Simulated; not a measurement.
# Sr4Pd4In2, a composed functional: a self-consistent calculation at fixed positions

Program: an electronic-structure code (development build), plane waves with its own PAW datasets. The cell is strained, with displaced atoms. It was generated, and needn't be a real material.

## Input

Lengths are in Å, energies in eV and positions fractional. Keys for the starting density, mixing and convergence are left out.

```yaml
crystal:
  lattice:
    - [0.004521, 5.948472, 0.001042]
    - [5.194839, -2.970308, 0.014254]
    - [1.924237, 7.9e-05, -8.041781]
  atoms:
    - { symbol: Sr, position: [0.497683, 0.7009, 0.635091] }
    - { symbol: Sr, position: [0.804538, 0.317717, 0.855785] }
    - { symbol: Sr, position: [0.46514, 0.256111, 0.357945] }
    - { symbol: Sr, position: [0.197938, 0.690451, 0.175031] }
    - { symbol: Pd, position: [0.251814, 0.24306, 0.010818] }
    - { symbol: Pd, position: [0.022689, 0.753382, 0.484766] }
    - { symbol: Pd, position: [0.717563, 0.71613, 0.986939] }
    - { symbol: Pd, position: [0.950421, 0.278499, 0.486074] }
    - { symbol: In, position: [0.110104, 0.957268, 0.770708] }
    - { symbol: In, position: [0.867514, 0.019727, 0.248513] }
kpoints:
  mp_grid: { grid: [2, 2, 1], shift: [0, 0, 0] }
magnetization:
  spin_polarized: false
scf:
  occupations: { method: cold, width: 0.2363 }
hamiltonian:
  pseudopotentials: { kind: paw }
  xc:
    exchange: hjs_pbesol
    correlation: pbesol
    exx: { coeff: 0.225, omega: 0.214 }
basis:
  ecutwfc: 420
```

## Result

The hybrid ran on the mesh above. Its free energy and density were then corrected to a 4×4×3 mesh, by adding the change that a PBEsol run showed between the two meshes.

- Free energy: -52830.2454 eV per cell, -5283.0245 eV per atom (its zero depends on the PAW datasets)
- Valence electrons: 138
- k-points at the start of the run: 4
- Spin: not polarised

Electrons near each atom are the smooth valence density's integral over a sphere (radii in Å: Sr 1.40, Pd 1.40, In 1.40). The spheres may overlap, only waves up to 11 Å⁻¹ are summed, and the values aren't ionic charges.

| Atom | Electrons |
|---|---|
| Sr 1 | 8.04 |
| Sr 2 | 8.05 |
| Sr 3 | 8.10 |
| Sr 4 | 8.09 |
| Pd 5 | 17.35 |
| Pd 6 | 17.40 |
| Pd 7 | 17.34 |
| Pd 8 | 17.37 |
| In 9 | 11.59 |
| In 10 | 11.63 |

Long-wave Fourier components of the smooth valence density, as its integral over the cell times exp(-iG·r), in electrons:

| h k l | d, Å | Re | Im |
|---|---|---|---|
| 0 0 1 | 8.047 | -0.17 | -4.14 |
| 1 0 0 | 5.131 | 32.4 | 1.57 |
| 1 -1 0 | 5.124 | 23.3 | -3.06 |
| 0 1 0 | 5.058 | 7.46 | 1.20 |
| 0 1 1 | 4.809 | -5.91 | -3.09 |
| 1 0 1 | 4.574 | -19.9 | -3.57 |
| 1 -1 -1 | 4.571 | 22.9 | -2.46 |
| 1 0 -1 | 4.115 | -19.7 | 0.48 |
| 1 -1 1 | 4.110 | 35.4 | 1.04 |
| 0 0 2 | 4.024 | 29.9 | 8.72 |
| 0 1 -1 | 3.897 | 5.08 | 0.54 |
| 0 1 2 | 3.575 | -3.98 | -0.67 |
| 1 0 2 | 3.362 | -0.27 | 8.88 |
| 1 -1 -2 | 3.361 | -0.62 | -1.11 |

This state isn't known to be the ground state.
